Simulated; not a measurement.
# CsO8Se2Au, PBEsol: a self-consistent calculation at fixed positions

Program: an electronic-structure code (development build), plane waves with its own PAW datasets. The cell is disordered. It was generated, and needn't be a real material.

## Input

Lengths are in Å, energies in eV and positions fractional. Keys for the starting density, mixing and convergence are left out.

```yaml
crystal:
  lattice:
    - [6.347791, -0.836968, -0.522284]
    - [-0.921579, 5.285633, 1.026255]
    - [-0.47607, 1.040127, 6.121429]
  atoms:
    - { symbol: Cs, position: [0.567242, 0.027368, 0.446227] }
    - { symbol: O, position: [0.752078, 0.80733, 0.13711] }
    - { symbol: O, position: [0.744968, 0.517986, 0.726536] }
    - { symbol: O, position: [0.804271, 0.528954, 0.047533] }
    - { symbol: O, position: [0.528093, 0.622848, 0.955386] }
    - { symbol: O, position: [0.397331, 0.993355, 0.933829] }
    - { symbol: O, position: [0.30399, 0.291646, 0.959204] }
    - { symbol: Se, position: [0.026114, 0.94783, 0.862058] }
    - { symbol: Se, position: [0.266105, 0.515743, 0.20652] }
    - { symbol: O, position: [0.011673, 0.452849, 0.907361] }
    - { symbol: O, position: [0.710393, 0.151715, 0.933396] }
    - { symbol: Au, position: [0.00297, 0.630963, 0.447035] }
kpoints:
  mp_grid: { grid: [3, 4, 3], shift: [0.0, 0.5, 0.0] }
magnetization:
  spin_polarized: false
scf:
  occupations: { method: fermi_dirac }
  lower_state_search: "off"
hamiltonian:
  pseudopotentials: { kind: paw }
  xc: pbesol
basis:
  ecutwfc: 420
```

## Result

- Free energy: -33895.9924 eV per cell, -2824.6660 eV per atom (its zero depends on the PAW datasets)
- Energy extrapolated to zero smearing: -33895.8525 eV per cell
- Valence electrons: 108
- k-points at the start of the run: 18
- Spin: not polarised

Electrons near each atom are the smooth valence density's integral over a sphere (radii in Å: Cs 1.40, O 0.95, Se 1.40, Au 1.40). The spheres may overlap, only waves up to 11 Å⁻¹ are summed, and the values aren't ionic charges.

| Atom | Electrons |
|---|---|
| Cs 1 | 6.69 |
| O 2 | 5.29 |
| O 3 | 5.28 |
| O 4 | 5.25 |
| O 5 | 5.24 |
| O 6 | 5.24 |
| O 7 | 5.25 |
| Se 8 | 14.49 |
| Se 9 | 14.61 |
| O 10 | 5.26 |
| O 11 | 5.21 |
| Au 12 | 17.57 |

Long-wave Fourier components of the smooth valence density, as its integral over the cell times exp(-iG·r), in electrons:

| h k l | d, Å | Re | Im |
|---|---|---|---|
| 1 0 0 | 6.094 | 17.3 | -0.42 |
| 0 0 1 | 5.795 | 24.4 | -0.34 |
| 0 1 0 | 4.914 | -16.1 | 15.5 |
| 0 1 1 | 4.548 | 12.4 | 8.88 |
| 1 -1 0 | 4.447 | -3.75 | -7.75 |
| 1 0 -1 | 4.366 | 2.36 | -7.54 |
| 1 -1 -1 | 4.334 | 3.33 | 1.27 |
| 1 0 1 | 4.051 | -16.4 | 3.72 |
| 1 1 0 | 3.408 | -11.2 | 16.5 |
| 0 1 -1 | 3.261 | -1.43 | -23.0 |
| 1 1 1 | 3.206 | 26.1 | 0.82 |
| 1 -1 1 | 3.051 | 30.6 | 12.4 |
| 2 0 0 | 3.047 | 3.93 | 1.12 |
| 2 -1 -1 | 2.988 | 5.35 | 2.47 |

This state isn't known to be the ground state.
